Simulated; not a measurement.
# Cs2Co2Cl6, PBE: a self-consistent calculation at fixed positions

Program: an electronic-structure code (development build), plane waves with its own PAW datasets. The cell is disordered. It was generated, and needn't be a real material.

## Input

Lengths are in Å, energies in eV and positions fractional. Keys for the starting density, mixing and convergence are left out.

```yaml
crystal:
  lattice:
    - [6.640677, 0.235262, -1.252648]
    - [-1.099439, 6.317319, 1.590365]
    - [1.028069, -4.120437, 5.757777]
  atoms:
    - { symbol: Cs, position: [0.395384, 0.597145, 0.303287] }
    - { symbol: Cs, position: [0.970213, 0.025, 0.312203] }
    - { symbol: Co, position: [0.460239, 0.178218, 0.819548] }
    - { symbol: Co, position: [0.767467, 0.938541, 0.813166] }
    - { symbol: Cl, position: [0.838484, 0.524688, 0.588225] }
    - { symbol: Cl, position: [0.124232, 0.865923, 0.686855] }
    - { symbol: Cl, position: [0.507588, 0.074337, 0.144119] }
    - { symbol: Cl, position: [0.396058, 0.732241, 0.824537] }
    - { symbol: Cl, position: [0.966113, 0.330744, 0.822903] }
    - { symbol: Cl, position: [0.684484, 0.583434, 0.914203] }
kpoints:
  mp_grid: { grid: [3, 3, 3], shift: [0.0, 0.0, 0.5] }
magnetization:
  spin_polarized: false
scf:
  occupations: { method: fermi_dirac }
  lower_state_search: "off"
hamiltonian:
  pseudopotentials: { kind: paw }
  xc: pbe
basis:
  ecutwfc: 420
```

## Result

- Free energy: -28070.1780 eV per cell, -2807.0178 eV per atom (its zero depends on the PAW datasets)
- Energy extrapolated to zero smearing: -28069.8320 eV per cell
- Valence electrons: 94
- k-points at the start of the run: 14
- Spin: not polarised

Electrons near each atom are the smooth valence density's integral over a sphere (radii in Å: Cs 1.40, Co 1.39, Cl 1.28). The spheres may overlap, only waves up to 11 Å⁻¹ are summed, and the values aren't ionic charges.

| Atom | Electrons |
|---|---|
| Cs 1 | 6.69 |
| Cs 2 | 6.69 |
| Co 3 | 15.85 |
| Co 4 | 15.92 |
| Cl 5 | 6.21 |
| Cl 6 | 6.15 |
| Cl 7 | 6.20 |
| Cl 8 | 6.16 |
| Cl 9 | 6.12 |
| Cl 10 | 6.18 |

Long-wave Fourier components of the smooth valence density, as its integral over the cell times exp(-iG·r), in electrons:

| h k l | d, Å | Re | Im |
|---|---|---|---|
| 1 0 0 | 6.622 | -12.1 | 13.3 |
| 0 0 1 | 6.579 | 14.7 | 34.0 |
| 0 1 0 | 5.984 | 16.9 | 0.76 |
| 0 1 -1 | 5.669 | 7.40 | -14.8 |
| 1 -1 0 | 4.963 | 1.65 | -1.28 |
| 1 0 -1 | 4.930 | -3.03 | 9.01 |
| 1 -1 1 | 4.538 | 5.90 | -0.72 |
| 1 0 1 | 4.442 | -25.7 | 2.28 |
| 1 1 -1 | 4.107 | -1.51 | 19.8 |
| 1 1 0 | 4.054 | -4.64 | 10.9 |
| 0 1 1 | 3.755 | 9.22 | 4.64 |
| 1 -1 -1 | 3.561 | -6.10 | 3.95 |
| 0 1 -2 | 3.524 | -21.4 | -4.63 |
| 2 0 0 | 3.311 | 7.19 | 15.6 |

This state isn't known to be the ground state.
